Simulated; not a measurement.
# Sm2Ti6, PBE: a self-consistent calculation at fixed positions

Program: an electronic-structure code (development build), plane waves with its own PAW datasets. The cell is a known structure type with other elements put in, at an estimated volume. It was generated, and needn't be a real material.

## Input

Lengths are in Å, energies in eV and positions fractional. Keys for the starting density, mixing and convergence are left out.

```yaml
crystal:
  lattice:
    - [4.07850072, 0.0, 4.07850072]
    - [0.0, 4.07850072, 0.0]
    - [4.07850072, 0.0, -4.07850072]
  atoms:
    - { symbol: Sm, position: [0.0, 0.0, 0.0] }
    - { symbol: Sm, position: [0.5, 0.0, 0.5] }
    - { symbol: Ti, position: [0.25, 0.5, 0.75] }
    - { symbol: Ti, position: [0.75, 0.5, 0.25] }
    - { symbol: Ti, position: [0.0, 0.0, 0.5] }
    - { symbol: Ti, position: [0.5, 0.0, 0.0] }
    - { symbol: Ti, position: [0.25, 0.5, 0.25] }
    - { symbol: Ti, position: [0.75, 0.5, 0.75] }
kpoints:
  mp_grid: { grid: [3, 5, 3], shift: [0.0, 0.5, 0.0] }
magnetization:
  spin_polarized: true
scf:
  occupations: { method: fermi_dirac }
hamiltonian:
  pseudopotentials: { kind: paw }
  xc: pbe
basis:
  ecutwfc: 420
```

## Result

- Free energy: -31483.9304 eV per cell, -3935.4913 eV per atom (its zero depends on the PAW datasets)
- Energy extrapolated to zero smearing: -31483.7279 eV per cell
- Valence electrons: 104
- k-points at the start of the run: 9
- Spin: collinear
- Total spin moment of the cell: about 11.4 μB

Electrons near each atom are the smooth valence density's integral over a sphere (radii in Å: Sm 1.40, Ti 1.40). The spheres may overlap, only waves up to 11 Å⁻¹ are summed, and the values aren't ionic charges. The spin moments are the program's own, from other spheres that don't overlap.

| Atom | Electrons | Spin moment, μB |
|---|---|---|
| Sm 1 | 14.34 | 5.43 |
| Sm 2 | 14.34 | 5.43 |
| Ti 3 | 11.13 | 0.00 |
| Ti 4 | 11.13 | 0.00 |
| Ti 5 | 11.13 | 0.00 |
| Ti 6 | 11.13 | 0.00 |
| Ti 7 | 11.13 | 0.00 |
| Ti 8 | 11.13 | 0.00 |

Long-wave Fourier components of the smooth valence density, as its integral over the cell times exp(-iG·r), in electrons:

| h k l | d, Å | Re | Im |
|---|---|---|---|
| 0 1 0 | 4.079 | 4.45 | 0.00 |
| 1 0 1 | 4.079 | 4.44 | 0.00 |
| 1 0 -1 | 4.079 | 4.44 | 0.00 |
| 0 0 2 | 2.884 | 2.64 | 0.00 |
| 1 1 1 | 2.884 | 2.64 | 0.00 |
| 1 1 -1 | 2.884 | 2.64 | 0.00 |
| 1 -1 1 | 2.884 | 2.64 | 0.00 |
| 1 -1 -1 | 2.884 | 2.64 | 0.00 |
| 2 0 0 | 2.884 | 2.64 | 0.00 |
| 0 1 2 | 2.355 | 47.9 | 0.00 |
| 0 1 -2 | 2.355 | 47.9 | 0.00 |
| 2 1 0 | 2.355 | 47.9 | 0.00 |
| 2 -1 0 | 2.355 | 47.9 | 0.00 |
| 0 2 0 | 2.039 | 40.1 | 0.00 |

This state isn't known to be the ground state. An open f shell has many self-consistent states, and a run often ends in a higher one.
